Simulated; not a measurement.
# O6Ge2Cu2, a composed functional: a self-consistent calculation at fixed positions

Program: an electronic-structure code (development build), plane waves with its own PAW datasets. The cell matches entry 1528527 of the Crystallography Open Database, at 0.981 times its volume per atom.

## Input

Lengths are in Å, energies in eV and positions fractional. Keys for the starting density, mixing and convergence are left out.

```yaml
crystal:
  lattice:
    - [4.76945883, 0.0, 0.0]
    - [0.0, 8.44591667, 0.0]
    - [0.0, 0.0, 2.91135716]
  atoms:
    - { symbol: O, position: [0.807, 0.153, 0.5] }
    - { symbol: O, position: [0.193, 0.653, 0.5] }
    - { symbol: O, position: [0.302, 0.0, 0.0] }
    - { symbol: O, position: [0.698, 0.5, 0.0] }
    - { symbol: Ge, position: [0.08, 0.0, 0.5] }
    - { symbol: Ge, position: [0.92, 0.5, 0.5] }
    - { symbol: Cu, position: [0.5, 0.25, 0.0] }
    - { symbol: Cu, position: [0.5, 0.75, 0.0] }
    - { symbol: O, position: [0.807, 0.847, 0.5] }
    - { symbol: O, position: [0.193, 0.347, 0.5] }
kpoints:
  mp_grid: { grid: [4, 2, 6], shift: [0.5, 0.0, 0.0] }
magnetization:
  spin_polarized: false
scf:
  occupations: { method: fermi_dirac }
  lower_state_search: "off"
hamiltonian:
  pseudopotentials: { kind: paw }
  xc: { exchange: { b88: 0.29, rpw86: 0.71 }, correlation: pbesol }
basis:
  ecutwfc: 420
```

## Result

- Free energy: -25389.9804 eV per cell, -2538.9980 eV per atom (its zero depends on the PAW datasets)
- Energy extrapolated to zero smearing: -25389.8442 eV per cell
- Valence electrons: 102
- k-points at the start of the run: 16
- Spin: not polarised

Electrons near each atom are the smooth valence density's integral over a sphere (radii in Å: O 0.95, Ge 1.40, Cu 1.40). The spheres may overlap, only waves up to 11 Å⁻¹ are summed, and the values aren't ionic charges.

| Atom | Electrons |
|---|---|
| O 1 | 5.58 |
| O 2 | 5.58 |
| O 3 | 5.75 |
| O 4 | 5.75 |
| Ge 5 | 14.32 |
| Ge 6 | 14.32 |
| Cu 7 | 18.22 |
| Cu 8 | 18.22 |
| O 9 | 5.58 |
| O 10 | 5.58 |

Long-wave Fourier components of the smooth valence density, as its integral over the cell times exp(-iG·r), in electrons:

| h k l | d, Å | Re | Im |
|---|---|---|---|
| 1 0 0 | 4.769 | -9.20 | 0.00 |
| 0 2 0 | 4.223 | -7.40 | 0.00 |
| 1 1 0 | 4.153 | 0.00 | -8.98 |
| 1 -1 0 | 4.153 | 0.00 | -8.98 |
| 1 2 0 | 3.162 | 41.4 | 0.00 |
| 1 -2 0 | 3.162 | 41.4 | 0.00 |
| 0 0 1 | 2.911 | 1.36 | 0.00 |
| 1 0 1 | 2.485 | -49.3 | 0.00 |
| 1 0 -1 | 2.485 | -49.3 | 0.00 |
| 1 3 0 | 2.424 | 0.00 | -28.8 |
| 1 -3 0 | 2.424 | 0.00 | -28.8 |
| 0 2 1 | 2.397 | -30.0 | 0.00 |
| 0 2 -1 | 2.397 | -30.0 | 0.00 |
| 2 0 0 | 2.385 | 17.7 | 0.00 |

This state isn't known to be the ground state.
